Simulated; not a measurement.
# Fe2Ge2Os8, a composed functional: a self-consistent calculation at fixed positions

Program: an electronic-structure code (development build), plane waves with its own PAW datasets. The cell is disordered. It was generated, and needn't be a real material.

## Input

Lengths are in Å, energies in eV and positions fractional. Keys for the starting density, mixing and convergence are left out.

```yaml
crystal:
  lattice:
    - [5.42911, -0.430669, 1.465378]
    - [0.154248, 5.395257, 0.132447]
    - [0.764153, 0.411926, 7.2818]
  atoms:
    - { symbol: Fe, position: [0.282285, 0.7291, 0.664487] }
    - { symbol: Fe, position: [0.254896, 0.271064, 0.46449] }
    - { symbol: Ge, position: [0.299204, 0.289609, 0.783006] }
    - { symbol: Ge, position: [0.572333, 0.161457, 0.159049] }
    - { symbol: Os, position: [0.658722, 0.0543, 0.587435] }
    - { symbol: Os, position: [0.708246, 0.550589, 0.510177] }
    - { symbol: Os, position: [0.865473, 0.332289, 0.781146] }
    - { symbol: Os, position: [0.282295, 0.735357, 0.319535] }
    - { symbol: Os, position: [0.870939, 0.796282, 0.919694] }
    - { symbol: Os, position: [0.957491, 0.425849, 0.155036] }
    - { symbol: Os, position: [0.449938, 0.536887, 0.990041] }
    - { symbol: Os, position: [0.913276, 0.934178, 0.236442] }
kpoints:
  mp_grid: { grid: [4, 4, 3], shift: [0.5, 0.0, 0.0] }
magnetization:
  spin_polarized: false
scf:
  occupations: { method: fermi_dirac }
  lower_state_search: "off"
hamiltonian:
  pseudopotentials: { kind: paw }
  xc: { exchange: r2scan, correlation: pbe }
basis:
  ecutwfc: 500
```

## Result

- Free energy: -108725.2088 eV per cell, -9060.4341 eV per atom (its zero depends on the PAW datasets)
- Energy extrapolated to zero smearing: -108724.9442 eV per cell
- Valence electrons: 188
- k-points at the start of the run: 24
- Spin: not polarised

Electrons near each atom are the smooth valence density's integral over a sphere (radii in Å: Fe 1.40, Ge 1.40, Os 1.40). The spheres may overlap, only waves up to 11 Å⁻¹ are summed, and the values aren't ionic charges.

| Atom | Electrons |
|---|---|
| Fe 1 | 15.83 |
| Fe 2 | 15.51 |
| Ge 3 | 13.43 |
| Ge 4 | 13.25 |
| Os 5 | 14.76 |
| Os 6 | 14.80 |
| Os 7 | 14.88 |
| Os 8 | 14.67 |
| Os 9 | 14.74 |
| Os 10 | 14.81 |
| Os 11 | 14.94 |
| Os 12 | 14.92 |

Long-wave Fourier components of the smooth valence density, as its integral over the cell times exp(-iG·r), in electrons:

| h k l | d, Å | Re | Im |
|---|---|---|---|
| 0 0 1 | 6.820 | -6.29 | 2.51 |
| 0 1 0 | 5.364 | -17.0 | -5.71 |
| 1 0 0 | 5.259 | -1.91 | 2.06 |
| 1 0 1 | 5.155 | 13.0 | 5.67 |
| 0 1 1 | 4.450 | -1.56 | -8.36 |
| 0 1 -1 | 4.016 | -12.3 | 10.8 |
| 1 -1 0 | 3.909 | -2.48 | 6.54 |
| 1 1 1 | 3.724 | 11.2 | 7.97 |
| 1 -1 1 | 3.709 | 3.09 | 1.77 |
| 1 1 0 | 3.618 | 4.55 | 17.5 |
| 1 0 -1 | 3.588 | 5.32 | 18.7 |
| 1 0 2 | 3.490 | -6.90 | 19.2 |
| 0 0 2 | 3.410 | -8.00 | -10.8 |
| 1 -1 -1 | 3.143 | 10.5 | -4.61 |

This state isn't known to be the ground state.
